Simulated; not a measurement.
# Hg2SbAgCl6, a composed functional: a self-consistent calculation at fixed positions

Program: an electronic-structure code (development build), plane waves with its own PAW datasets. The cell is a known structure type with other elements put in, at an estimated volume. It was generated, and needn't be a real material.

## Input

Lengths are in Å, energies in eV and positions fractional. Keys for the starting density, mixing and convergence are left out.

```yaml
crystal:
  lattice:
    - [0.0, 5.115338, 5.115338]
    - [5.115338, 0.0, 5.115338]
    - [5.115338, 5.115338, 0.0]
  atoms:
    - { symbol: Hg, position: [0.25, 0.25, 0.25] }
    - { symbol: Hg, position: [0.75, 0.75, 0.75] }
    - { symbol: Sb, position: [0.0, 0.0, 0.0] }
    - { symbol: Ag, position: [0.5, 0.5, 0.5] }
    - { symbol: Cl, position: [0.75373, 0.24627, 0.24627] }
    - { symbol: Cl, position: [0.24627, 0.75373, 0.24627] }
    - { symbol: Cl, position: [0.24627, 0.75373, 0.75373] }
    - { symbol: Cl, position: [0.75373, 0.24627, 0.75373] }
    - { symbol: Cl, position: [0.24627, 0.24627, 0.75373] }
    - { symbol: Cl, position: [0.75373, 0.75373, 0.24627] }
kpoints:
  mp_grid: { grid: [3, 3, 3], shift: [0.0, 0.0, 0.0] }
magnetization:
  spin_polarized: false
scf:
  occupations: { method: fermi_dirac }
  lower_state_search: "off"
hamiltonian:
  pseudopotentials: { kind: paw }
  xc: { exchange: rpbe, correlation: vwn5 }
basis:
  ecutwfc: 420
```

## Result

- Free energy: -48666.2406 eV per cell, -4866.6241 eV per atom (its zero depends on the PAW datasets)
- Energy extrapolated to zero smearing: -48666.1559 eV per cell
- Valence electrons: 116
- k-points at the start of the run: 4
- Spin: not polarised

Electrons near each atom are the smooth valence density's integral over a sphere (radii in Å: Hg 1.40, Sb 1.40, Ag 1.40, Cl 1.28). The spheres may overlap, only waves up to 11 Å⁻¹ are summed, and the values aren't ionic charges.

| Atom | Electrons |
|---|---|
| Hg 1 | 18.45 |
| Hg 2 | 18.45 |
| Sb 3 | 12.93 |
| Ag 4 | 17.93 |
| Cl 5 | 6.26 |
| Cl 6 | 6.26 |
| Cl 7 | 6.26 |
| Cl 8 | 6.26 |
| Cl 9 | 6.26 |
| Cl 10 | 6.26 |

Long-wave Fourier components of the smooth valence density, as its integral over the cell times exp(-iG·r), in electrons:

| h k l | d, Å | Re | Im |
|---|---|---|---|
| 0 0 1 | 5.907 | -3.46 | 0.00 |
| 0 1 0 | 5.907 | -3.46 | 0.00 |
| 1 0 0 | 5.907 | -3.46 | 0.00 |
| 1 1 1 | 5.907 | -3.46 | 0.00 |
| 0 1 1 | 5.115 | 5.49 | 0.00 |
| 1 0 1 | 5.115 | 5.49 | 0.00 |
| 1 1 0 | 5.115 | 5.49 | 0.00 |
| 0 1 -1 | 3.617 | 43.9 | 0.00 |
| 1 0 -1 | 3.617 | 43.9 | 0.00 |
| 1 1 2 | 3.617 | 43.9 | 0.00 |
| 1 -1 0 | 3.617 | 43.9 | 0.00 |
| 1 2 1 | 3.617 | 43.9 | 0.00 |
| 2 1 1 | 3.617 | 43.9 | 0.00 |
| 0 1 2 | 3.085 | -4.12 | 0.00 |

This state isn't known to be the ground state.
